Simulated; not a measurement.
# K5BaAu2S4, a composed functional: a self-consistent calculation at fixed positions

Program: an electronic-structure code (development build), plane waves with its own PAW datasets. The cell is a crystal's, with a point defect. It was generated, and needn't be a real material.

## Input

Lengths are in Å, energies in eV and positions fractional. Keys for the starting density, mixing and convergence are left out.

```yaml
crystal:
  lattice:
    - [4.28592, 2.530688, 5.822308]
    - [-4.336294, 2.508927, 5.86877]
    - [-0.044033, -5.070317, 5.858621]
  atoms:
    - { symbol: K, position: [0.963981, 0.537766, 0.24228] }
    - { symbol: Ba, position: [0.235055, 0.967277, 0.550876] }
    - { symbol: K, position: [0.522499, 0.255933, 0.966262] }
    - { symbol: K, position: [0.053806, 0.457856, 0.750416] }
    - { symbol: K, position: [0.749009, 0.038715, 0.466627] }
    - { symbol: K, position: [0.465154, 0.722827, 0.047257] }
    - { symbol: Au, position: [0.001515, 0.001941, 0.014766] }
    - { symbol: Au, position: [0.496871, 0.497587, 0.521836] }
    - { symbol: S, position: [0.136374, 0.14961, 0.132247] }
    - { symbol: S, position: [0.370662, 0.349029, 0.380674] }
    - { symbol: S, position: [0.862258, 0.85969, 0.873906] }
    - { symbol: S, position: [0.630698, 0.644019, 0.628447] }
kpoints:
  mp_grid: { grid: [3, 3, 3], shift: [0.0, 0.5, 0.5] }
magnetization:
  spin_polarized: false
scf:
  occupations: { method: cold, width: 0.0218 }
  lower_state_search: "off"
hamiltonian:
  pseudopotentials: { kind: paw }
  xc:
    exchange: { pbe: { weight: 1.0, kappa: 0.852, mu: 0.2275 } }
    correlation: lda
basis:
  ecutwfc: 420
```

## Result

- Free energy: -44036.0635 eV per cell, -3669.6720 eV per atom (its zero depends on the PAW datasets)
- Energy extrapolated to zero smearing: -44036.0630 eV per cell
- Valence electrons: 117
- k-points at the start of the run: 14
- Spin: not polarised

Electrons near each atom are the smooth valence density's integral over a sphere (radii in Å: K 1.40, Ba 1.40, Au 1.40, S 1.32). The spheres may overlap, only waves up to 11 Å⁻¹ are summed, and the values aren't ionic charges.

| Atom | Electrons |
|---|---|
| K 1 | 7.86 |
| Ba 2 | 7.37 |
| K 3 | 7.85 |
| K 4 | 7.86 |
| K 5 | 7.86 |
| K 6 | 7.84 |
| Au 7 | 17.91 |
| Au 8 | 17.98 |
| S 9 | 5.41 |
| S 10 | 5.37 |
| S 11 | 5.34 |
| S 12 | 5.44 |

Long-wave Fourier components of the smooth valence density, as its integral over the cell times exp(-iG·r), in electrons:

| h k l | d, Å | Re | Im |
|---|---|---|---|
| 0 0 1 | 6.975 | 0.27 | 1.06 |
| 0 1 0 | 6.901 | -1.36 | -1.40 |
| 1 0 0 | 6.879 | -0.01 | -1.85 |
| 1 1 1 | 5.850 | -0.82 | -0.15 |
| 0 1 1 | 5.738 | 21.1 | -2.43 |
| 1 1 0 | 5.731 | 22.5 | 1.76 |
| 1 0 1 | 5.671 | 24.4 | -3.96 |
| 1 0 -1 | 4.373 | 28.2 | 2.12 |
| 0 1 -1 | 4.354 | 27.8 | 3.34 |
| 1 -1 0 | 4.311 | 32.3 | 1.69 |
| 1 1 2 | 3.804 | 19.0 | -4.10 |
| 1 2 1 | 3.797 | 20.4 | -1.99 |
| 2 1 1 | 3.770 | 17.4 | -2.17 |
| 1 1 -1 | 3.707 | 0.98 | -2.25 |

This state isn't known to be the ground state.
